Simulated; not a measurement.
# K7O2Au5, PBEsol: a self-consistent calculation at fixed positions

Program: an electronic-structure code (development build), plane waves with its own PAW datasets. The cell is a known structure type with other elements put in, then strained and with its atoms displaced. It was generated, and needn't be a real material.

## Input

Lengths are in Å, energies in eV and positions fractional. Keys for the starting density, mixing and convergence are left out.

```yaml
crystal:
  lattice:
    - [-0.021475, 8.990929, 0.039549]
    - [5.416226, -0.013088, 0.006037]
    - [2.688537, 4.45363, -7.996747]
  atoms:
    - { symbol: K, position: [0.510985, 0.007247, 0.988264] }
    - { symbol: O, position: [0.213768, 0.983079, 0.003869] }
    - { symbol: O, position: [0.773063, 0.982141, 0.000239] }
    - { symbol: Au, position: [0.001597, 0.992347, 0.000675] }
    - { symbol: Au, position: [0.202058, 0.671205, 0.608871] }
    - { symbol: Au, position: [0.80371, 0.296836, 0.378862] }
    - { symbol: K, position: [0.78072, 0.513622, 0.002422] }
    - { symbol: K, position: [0.216595, 0.497532, 0.990098] }
    - { symbol: K, position: [0.385978, 0.183739, 0.66901] }
    - { symbol: K, position: [0.951678, 0.166982, 0.666283] }
    - { symbol: K, position: [0.60009, 0.836224, 0.350393] }
    - { symbol: K, position: [0.065677, 0.849473, 0.330447] }
    - { symbol: Au, position: [0.341972, 0.338325, 0.307716] }
    - { symbol: Au, position: [0.654687, 0.650663, 0.691842] }
kpoints:
  mp_grid: { grid: [3, 4, 3], shift: [0.5, 0.0, 0.0] }
magnetization:
  spin_polarized: false
scf:
  occupations: { method: fermi_dirac, width: 0.0906 }
  lower_state_search: "off"
hamiltonian:
  pseudopotentials: { kind: paw }
  xc: pbesol
basis:
  ecutwfc: 420
```

## Result

- Free energy: -76771.3651 eV per cell, -5483.6689 eV per atom (its zero depends on the PAW datasets)
- Energy extrapolated to zero smearing: -76771.3608 eV per cell
- Valence electrons: 170
- k-points at the start of the run: 19
- Spin: not polarised

Electrons near each atom are the smooth valence density's integral over a sphere (radii in Å: K 1.40, O 0.95, Au 1.40). The spheres may overlap, only waves up to 11 Å⁻¹ are summed, and the values aren't ionic charges.

| Atom | Electrons |
|---|---|
| K 1 | 7.89 |
| O 2 | 5.62 |
| O 3 | 5.57 |
| Au 4 | 18.10 |
| Au 5 | 17.77 |
| Au 6 | 17.75 |
| K 7 | 7.87 |
| K 8 | 7.87 |
| K 9 | 7.86 |
| K 10 | 7.85 |
| K 11 | 7.85 |
| K 12 | 7.86 |
| Au 13 | 17.74 |
| Au 14 | 17.74 |

Long-wave Fourier components of the smooth valence density, as its integral over the cell times exp(-iG·r), in electrons:

| h k l | d, Å | Re | Im |
|---|---|---|---|
| 0 0 1 | 8.019 | -2.15 | 0.13 |
| 1 0 0 | 7.872 | 8.97 | -1.25 |
| 1 0 1 | 7.813 | 11.8 | 0.24 |
| 0 1 0 | 5.135 | 4.11 | -0.51 |
| 0 1 1 | 5.128 | 4.84 | -1.10 |
| 1 -1 0 | 4.649 | 14.4 | 2.25 |
| 1 1 1 | 4.630 | 10.4 | -1.52 |
| 1 0 -1 | 4.613 | 13.0 | 2.76 |
| 1 0 2 | 4.577 | 10.5 | -1.44 |
| 2 0 1 | 4.495 | 35.6 | -0.31 |
| 1 -1 -1 | 4.027 | 19.1 | -5.72 |
| 1 1 0 | 4.021 | 16.2 | 2.09 |
| 1 -1 1 | 4.018 | 14.5 | -2.56 |
| 0 0 2 | 4.010 | 14.0 | 1.87 |

This state isn't known to be the ground state.
